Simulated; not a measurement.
# CoP, PBE +U: a self-consistent calculation at fixed positions

Program: an electronic-structure code (development build), plane waves with its own PAW datasets. The cell is a known structure type with other elements put in, at an estimated volume. It was generated, and needn't be a real material.

## Input

Lengths are in Å, energies in eV and positions fractional. Keys for the starting density, mixing and convergence are left out.

```yaml
crystal:
  lattice:
    - [0.0, 2.42439455, 2.42439455]
    - [2.42439455, 0.0, 2.42439455]
    - [2.42439455, 2.42439455, 0.0]
  atoms:
    - { symbol: Co, position: [0.0, 0.0, 0.0], spin: 4.0 }
    - { symbol: P, position: [0.5, 0.5, 0.5] }
kpoints:
  mp_grid: { grid: [6, 6, 6], shift: [0.0, 0.0, 0.0] }
magnetization:
  spin_polarized: true
scf:
  occupations: { method: fermi_dirac, width: 0.0109 }
hamiltonian:
  pseudopotentials: { kind: paw }
  xc: pbe
  hubbard:
    projectors: all-electron-ortho-atomic
    sites: [{ species: Co, l: d, u_eff: 6.7 }]
basis:
  ecutwfc: 420
```

## Result

- Free energy: -5878.4864 eV per cell, -2939.2432 eV per atom (its zero depends on the PAW datasets)
- Energy extrapolated to zero smearing: -5878.4862 eV per cell
- Valence electrons: 22
- k-points at the start of the run: 112 (the crystal's symmetry wasn't imposed)
- Spin: collinear
- Total spin moment of the cell: about 1.6 μB

Electrons near each atom are the smooth valence density's integral over a sphere (radii in Å: Co 1.39, P 1.39). The spheres may overlap, only waves up to 11 Å⁻¹ are summed, and the values aren't ionic charges. The spin moments are the program's own, from other spheres that don't overlap.

| Atom | Electrons | Spin moment, μB |
|---|---|---|
| Co 1 | 16.70 | 1.77 |
| P 2 | 4.69 | -0.20 |

Eigenvalues of the Hubbard occupation matrices (spin up; spin down):

- Co 1 3d: 0.90 0.92 0.98 0.98 0.99; 0.03 0.14 0.80 0.98 0.98

Long-wave Fourier components of the smooth valence density, as its integral over the cell times exp(-iG·r), in electrons:

| h k l | d, Å | Re | Im |
|---|---|---|---|
| 0 0 1 | 2.799 | 10.7 | 0.00 |
| 0 1 0 | 2.799 | 10.7 | 0.00 |
| 1 0 0 | 2.799 | 10.7 | 0.00 |
| 1 1 1 | 2.799 | 10.7 | 0.00 |
| 0 1 1 | 2.424 | 12.1 | 0.00 |
| 1 0 1 | 2.424 | 12.1 | 0.00 |
| 1 1 0 | 2.424 | 11.9 | 0.00 |
| 1 2 1 | 1.714 | 8.30 | 0.00 |
| 2 1 1 | 1.714 | 8.31 | 0.00 |
| 0 1 -1 | 1.714 | 8.31 | 0.00 |
| 1 0 -1 | 1.714 | 8.30 | 0.00 |
| 1 1 2 | 1.714 | 8.26 | 0.00 |
| 1 -1 0 | 1.714 | 8.26 | 0.00 |
| 1 2 2 | 1.462 | 7.12 | 0.00 |

This state isn't known to be the ground state.
